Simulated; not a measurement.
# Be, PBE: a self-consistent calculation at fixed positions

Program: an electronic-structure code (development build), plane waves with its own PAW datasets. The system is an isolated atom, molecule or cluster in a periodic box.

## Input

Lengths are in Å, energies in eV and positions fractional. Keys for the starting density, mixing and convergence are left out.

```yaml
crystal:
  lattice:
    - [9.789608, 0.0, 0.0]
    - [0.0, 9.789608, 0.0]
    - [0.0, 0.0, 9.789608]
  atoms:
    - { symbol: Be, position: [0.5, 0.5, 0.5], spin: 0.08 }
kpoints:
  mp_grid: { grid: [1, 1, 1], shift: [0.0, 0.0, 0.0] }
magnetization:
  spin_polarized: true
scf:
  occupations: { method: fermi_dirac }
hamiltonian:
  pseudopotentials: { kind: paw }
  xc: pbe
basis:
  ecutwfc: 420
```

## Result

- Free energy: -89.0354 eV per cell, -89.0354 eV per atom (its zero depends on the PAW datasets)
- Energy extrapolated to zero smearing: -89.0354 eV per cell
- Valence electrons: 2
- k-points at the start of the run: 1
- Spin: collinear, with every site's spin moment under 0.01 μB

Electrons near each atom are the smooth valence density's integral over a sphere (radii in Å: Be 1.31). The spheres may overlap, only waves up to 11 Å⁻¹ are summed, and the values aren't ionic charges.

| Atom | Electrons |
|---|---|
| Be 1 | 1.04 |

Long-wave Fourier components of the smooth valence density, as its integral over the cell times exp(-iG·r), in electrons:

| h k l | d, Å | Re | Im |
|---|---|---|---|
| 0 0 1 | 9.790 | -1.71 | 0.00 |
| 0 1 0 | 9.790 | -1.71 | 0.00 |
| 1 0 0 | 9.790 | -1.71 | 0.00 |
| 0 1 1 | 6.922 | 1.47 | 0.00 |
| 0 1 -1 | 6.922 | 1.47 | 0.00 |
| 1 0 1 | 6.922 | 1.47 | 0.00 |
| 1 0 -1 | 6.922 | 1.47 | 0.00 |
| 1 1 0 | 6.922 | 1.47 | 0.00 |
| 1 -1 0 | 6.922 | 1.47 | 0.00 |
| 1 1 1 | 5.652 | -1.27 | 0.00 |
| 1 1 -1 | 5.652 | -1.27 | 0.00 |
| 1 -1 1 | 5.652 | -1.27 | 0.00 |
| 1 -1 -1 | 5.652 | -1.27 | 0.00 |
| 0 0 2 | 4.895 | 1.09 | 0.00 |

This state isn't known to be the ground state.
